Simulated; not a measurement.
# Cr2Te2Co2, PBE: a self-consistent calculation at fixed positions

Program: an electronic-structure code (development build), plane waves with its own PAW datasets. The cell is a known structure type with other elements put in, at an estimated volume. It was generated, and needn't be a real material.

## Input

Lengths are in Å, energies in eV and positions fractional. Keys for the starting density, mixing and convergence are left out.

```yaml
crystal:
  lattice:
    - [5.209041, 0.0, 0.0]
    - [0.0, 5.019087, 0.0]
    - [0.0, 0.0, 8.785587]
  atoms:
    - { symbol: Cr, position: [0.0, 0.0, 0.5498], spin: 3.0 }
    - { symbol: Cr, position: [0.5, 0.5, 0.4502], spin: 3.0 }
    - { symbol: Te, position: [0.0, 0.0, 0.0127] }
    - { symbol: Te, position: [0.5, 0.5, 0.9873] }
    - { symbol: Co, position: [0.0, 0.5, 0.2725], spin: -3.0 }
    - { symbol: Co, position: [0.5, 0.0, 0.7275], spin: -3.0 }
kpoints:
  mp_grid: { grid: [4, 4, 2], shift: [0.0, 0.0, 0.5] }
magnetization:
  spin_polarized: true
scf:
  occupations: { method: fermi_dirac }
hamiltonian:
  pseudopotentials: { kind: paw }
  xc: pbe
basis:
  ecutwfc: 420
```

## Result

- Free energy: -30956.8866 eV per cell, -5159.4811 eV per atom (its zero depends on the PAW datasets)
- Energy extrapolated to zero smearing: -30956.7613 eV per cell
- Valence electrons: 94
- k-points at the start of the run: 9
- Spin: collinear
- Total spin moment of the cell: about 4.8 μB

Electrons near each atom are the smooth valence density's integral over a sphere (radii in Å: Cr 1.40, Te 1.40, Co 1.39). The spheres may overlap, only waves up to 11 Å⁻¹ are summed, and the values aren't ionic charges. The spin moments are the program's own, from other spheres that don't overlap.

| Atom | Electrons | Spin moment, μB |
|---|---|---|
| Cr 1 | 12.60 | 4.21 |
| Cr 2 | 12.60 | 4.21 |
| Te 3 | 13.81 | -0.02 |
| Te 4 | 13.81 | -0.02 |
| Co 5 | 15.76 | -2.28 |
| Co 6 | 15.76 | -2.28 |

Long-wave Fourier components of the smooth valence density, as its integral over the cell times exp(-iG·r), in electrons:

| h k l | d, Å | Re | Im |
|---|---|---|---|
| 0 0 1 | 8.786 | -0.05 | 0.00 |
| 1 0 1 | 4.481 | 0.00 | -23.7 |
| 1 0 -1 | 4.481 | 0.00 | 23.7 |
| 0 0 2 | 4.393 | 14.3 | 0.00 |
| 0 1 1 | 4.358 | 0.00 | 33.5 |
| 0 1 -1 | 4.358 | 0.00 | -33.5 |
| 1 1 0 | 3.614 | 15.1 | 0.00 |
| 1 -1 0 | 3.614 | 15.1 | 0.00 |
| 1 0 2 | 3.358 | 0.00 | -7.41 |
| 1 0 -2 | 3.358 | 0.00 | 7.41 |
| 1 1 1 | 3.342 | 5.18 | 0.00 |
| 1 1 -1 | 3.342 | 5.18 | 0.00 |
| 1 -1 1 | 3.342 | 5.18 | 0.00 |
| 1 -1 -1 | 3.342 | 5.18 | 0.00 |

This state isn't known to be the ground state.
